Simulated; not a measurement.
# K2Se8Ce2Si2, revPBE: a self-consistent calculation at fixed positions

Program: an electronic-structure code (development build), plane waves with its own PAW datasets. The cell is a known structure type with other elements put in, at an estimated volume. It was generated, and needn't be a real material.

## Input

Lengths are in Å, energies in eV and positions fractional. Keys for the starting density, mixing and convergence are left out.

```yaml
crystal:
  lattice:
    - [6.674881, 0.0, 0.0]
    - [0.0, 6.747167, 0.0]
    - [-2.675957, 0.0, 8.471058]
  atoms:
    - { symbol: K, position: [0.7217, 0.25, 0.9329] }
    - { symbol: K, position: [0.2783, 0.75, 0.0671] }
    - { symbol: Se, position: [0.0005, 0.9982, 0.2732] }
    - { symbol: Se, position: [0.9995, 0.4982, 0.7268] }
    - { symbol: Se, position: [0.9995, 0.0018, 0.7268] }
    - { symbol: Se, position: [0.0005, 0.5018, 0.2732] }
    - { symbol: Ce, position: [0.76945, 0.25, 0.44972] }
    - { symbol: Ce, position: [0.23055, 0.75, 0.55028] }
    - { symbol: Si, position: [0.212, 0.25, 0.3124] }
    - { symbol: Si, position: [0.788, 0.75, 0.6876] }
    - { symbol: Se, position: [0.4082, 0.25, 0.1634] }
    - { symbol: Se, position: [0.5918, 0.75, 0.8366] }
    - { symbol: Se, position: [0.3908, 0.25, 0.5621] }
    - { symbol: Se, position: [0.6092, 0.75, 0.4379] }
kpoints:
  mp_grid: { grid: [3, 3, 2], shift: [0.0, 0.5, 0.0] }
magnetization:
  spin_polarized: false
scf:
  occupations: { method: fermi_dirac }
  lower_state_search: "off"
hamiltonian:
  pseudopotentials: { kind: paw }
  xc: revpbe
basis:
  ecutwfc: 420
```

## Result

- Free energy: -61325.6893 eV per cell, -4380.4064 eV per atom (its zero depends on the PAW datasets)
- Energy extrapolated to zero smearing: -61325.3475 eV per cell
- Valence electrons: 178
- k-points at the start of the run: 8
- Spin: not polarised

Electrons near each atom are the smooth valence density's integral over a sphere (radii in Å: K 1.40, Se 1.40, Ce 1.40, Si 1.40). The spheres may overlap, only waves up to 11 Å⁻¹ are summed, and the values aren't ionic charges.

| Atom | Electrons |
|---|---|
| K 1 | 7.81 |
| K 2 | 7.81 |
| Se 3 | 15.28 |
| Se 4 | 15.28 |
| Se 5 | 15.28 |
| Se 6 | 15.28 |
| Ce 7 | 9.29 |
| Ce 8 | 9.29 |
| Si 9 | 4.35 |
| Si 10 | 4.35 |
| Se 11 | 15.29 |
| Se 12 | 15.29 |
| Se 13 | 15.23 |
| Se 14 | 15.23 |

Long-wave Fourier components of the smooth valence density, as its integral over the cell times exp(-iG·r), in electrons:

| h k l | d, Å | Re | Im |
|---|---|---|---|
| 0 0 1 | 8.471 | -28.6 | 0.00 |
| 1 0 0 | 6.365 | 12.3 | 0.00 |
| 1 0 -1 | 6.036 | 6.98 | 0.00 |
| 0 1 1 | 5.278 | -16.9 | 0.00 |
| 0 1 -1 | 5.278 | 16.9 | 0.00 |
| 1 1 0 | 4.630 | -7.73 | 0.00 |
| 1 -1 0 | 4.630 | 7.73 | 0.00 |
| 1 1 -1 | 4.499 | -2.02 | 0.00 |
| 1 -1 -1 | 4.499 | 2.02 | 0.00 |
| 1 0 1 | 4.481 | -15.3 | 0.00 |
| 0 0 2 | 4.236 | -26.5 | 0.00 |
| 1 0 -2 | 4.149 | -15.7 | 0.00 |
| 1 1 1 | 3.733 | 16.6 | 0.00 |
| 1 -1 1 | 3.733 | -16.6 | 0.00 |

This state isn't known to be the ground state.
